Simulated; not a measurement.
# W2BiCuF8, PBE: a self-consistent calculation at fixed positions

Program: an electronic-structure code (development build), plane waves with its own PAW datasets. The cell is a known structure type with other elements put in, then strained and with its atoms displaced. It was generated, and needn't be a real material.

## Input

Lengths are in Å, energies in eV and positions fractional. Keys for the starting density, mixing and convergence are left out.

```yaml
crystal:
  lattice:
    - [6.067686, -0.105522, 0.139538]
    - [-2.205356, 6.326989, -0.015251]
    - [-0.021514, -2.28371, 4.862017]
  atoms:
    - { symbol: W, position: [0.047323, 0.632959, 0.393228] }
    - { symbol: W, position: [0.417169, 0.588073, 0.911532] }
    - { symbol: Bi, position: [0.706084, 0.122396, 0.665033] }
    - { symbol: Cu, position: [0.22863, 0.10844, 0.141414] }
    - { symbol: F, position: [0.179214, 0.792181, 0.192639] }
    - { symbol: F, position: [0.920546, 0.849196, 0.615238] }
    - { symbol: F, position: [0.793327, 0.373286, 0.129012] }
    - { symbol: F, position: [0.212118, 0.416841, 0.109993] }
    - { symbol: F, position: [0.507243, 0.373371, 0.631799] }
    - { symbol: F, position: [0.655408, 0.818022, 0.092526] }
    - { symbol: F, position: [0.041323, 0.398055, 0.591438] }
    - { symbol: F, position: [0.362688, 0.792692, 0.700443] }
kpoints:
  mp_grid: { grid: [3, 3, 4], shift: [0.5, 0.5, 0.0] }
magnetization:
  spin_polarized: false
scf:
  occupations: { method: fermi_dirac }
  lower_state_search: "off"
hamiltonian:
  pseudopotentials: { kind: paw }
  xc: pbe
basis:
  ecutwfc: 420
```

## Result

- Free energy: -46246.9737 eV per cell, -3853.9145 eV per atom (its zero depends on the PAW datasets)
- Energy extrapolated to zero smearing: -46246.7251 eV per cell
- Valence electrons: 118
- k-points at the start of the run: 19
- Spin: not polarised

Electrons near each atom are the smooth valence density's integral over a sphere (radii in Å: W 1.40, Bi 1.40, Cu 1.40, F 0.96). The spheres may overlap, only waves up to 11 Å⁻¹ are summed, and the values aren't ionic charges.

| Atom | Electrons |
|---|---|
| W 1 | 13.21 |
| W 2 | 13.59 |
| Bi 3 | 12.66 |
| Cu 4 | 18.08 |
| F 5 | 6.83 |
| F 6 | 6.77 |
| F 7 | 6.74 |
| F 8 | 6.78 |
| F 9 | 6.78 |
| F 10 | 6.93 |
| F 11 | 6.68 |
| F 12 | 6.70 |

Long-wave Fourier components of the smooth valence density, as its integral over the cell times exp(-iG·r), in electrons:

| h k l | d, Å | Re | Im |
|---|---|---|---|
| 0 1 0 | 5.707 | -4.91 | 2.08 |
| 1 0 0 | 5.645 | 3.70 | -18.3 |
| 1 -1 0 | 5.044 | -6.66 | 2.43 |
| 0 0 1 | 4.874 | 6.09 | -4.14 |
| 0 1 -1 | 4.844 | 1.57 | -0.49 |
| 1 -1 1 | 4.051 | -0.89 | 2.10 |
| 1 0 -1 | 3.960 | 4.29 | 3.23 |
| 1 0 1 | 3.467 | -30.4 | -30.0 |
| 1 1 0 | 3.433 | 2.88 | 3.99 |
| 1 1 -1 | 3.389 | 12.5 | -40.8 |
| 1 -2 1 | 3.161 | 20.7 | -29.6 |
| 1 -1 -1 | 3.133 | 32.3 | 9.55 |
| 0 1 1 | 3.116 | 1.04 | -4.92 |
| 0 2 -1 | 3.093 | 10.7 | -5.86 |

This state isn't known to be the ground state.
